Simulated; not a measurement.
# O8Se2Cu2, r2SCAN: a self-consistent calculation at fixed positions

Program: an electronic-structure code (development build), plane waves with its own PAW datasets. The cell is a known structure type with other elements put in, at an estimated volume. It was generated, and needn't be a real material.

## Input

Lengths are in Å, energies in eV and positions fractional. Keys for the starting density, mixing and convergence are left out.

```yaml
crystal:
  lattice:
    - [4.98713322, 0.0, 0.0]
    - [-0.22849838, 5.12459888, 0.0]
    - [-0.96750307, 0.06828054, 6.09718853]
  atoms:
    - { symbol: O, position: [0.7872, 0.5738, 0.3783] }
    - { symbol: O, position: [0.2128, 0.4262, 0.6217] }
    - { symbol: Se, position: [0.03598, 0.25649, 0.32487] }
    - { symbol: Se, position: [0.96402, 0.74351, 0.67513] }
    - { symbol: O, position: [0.2202, 0.953, 0.4055] }
    - { symbol: O, position: [0.7798, 0.047, 0.5945] }
    - { symbol: Cu, position: [0.48962, 0.24404, 0.84441] }
    - { symbol: Cu, position: [0.51038, 0.75596, 0.15559] }
    - { symbol: O, position: [0.2496, 0.4282, 0.1465] }
    - { symbol: O, position: [0.7504, 0.5718, 0.8535] }
    - { symbol: O, position: [0.7348, 0.1009, 0.1212] }
    - { symbol: O, position: [0.2652, 0.8991, 0.8788] }
kpoints:
  mp_grid: { grid: [4, 4, 3], shift: [0.5, 0.0, 0.0] }
magnetization:
  spin_polarized: false
scf:
  occupations: { method: fermi_dirac, width: 0.0487 }
  lower_state_search: "off"
hamiltonian:
  pseudopotentials: { kind: paw }
  xc: r2scan
basis:
  ecutwfc: 500
```

## Result

- Free energy: -28748.4385 eV per cell, -2395.7032 eV per atom (its zero depends on the PAW datasets)
- Energy extrapolated to zero smearing: -28748.4162 eV per cell
- Valence electrons: 118
- k-points at the start of the run: 24
- Spin: not polarised

Electrons near each atom are the smooth valence density's integral over a sphere (radii in Å: O 0.95, Se 1.40, Cu 1.40). The spheres may overlap, only waves up to 11 Å⁻¹ are summed, and the values aren't ionic charges.

| Atom | Electrons |
|---|---|
| O 1 | 5.51 |
| O 2 | 5.51 |
| Se 3 | 15.46 |
| Se 4 | 15.46 |
| O 5 | 5.52 |
| O 6 | 5.52 |
| Cu 7 | 18.29 |
| Cu 8 | 18.29 |
| O 9 | 5.57 |
| O 10 | 5.57 |
| O 11 | 5.55 |
| O 12 | 5.55 |

Long-wave Fourier components of the smooth valence density, as the integral over the cell of the density times exp(-iG·r), in electrons:

| h k l | d, Å | Re | Im |
|---|---|---|---|
| 0 0 1 | 6.097 | 4.33 | 0.00 |
| 0 1 0 | 5.124 | -0.12 | 0.00 |
| 1 0 0 | 4.921 | -4.29 | 0.00 |
| 1 0 -1 | 4.160 | -29.6 | 0.00 |
| 0 1 1 | 3.945 | 1.86 | 0.00 |
| 0 1 -1 | 3.901 | -1.95 | 0.00 |
| 1 -1 0 | 3.627 | 4.06 | 0.00 |
| 1 0 1 | 3.567 | -33.8 | 0.00 |
| 1 1 0 | 3.477 | -10.1 | 0.00 |
| 1 -1 -1 | 3.300 | -48.2 | 0.00 |
| 1 1 -1 | 3.163 | 42.6 | 0.00 |
| 0 0 2 | 3.049 | -21.7 | 0.00 |
| 1 -1 1 | 2.961 | 38.0 | 0.00 |
| 1 1 1 | 2.895 | -36.0 | 0.00 |

This state isn't known to be the ground state.
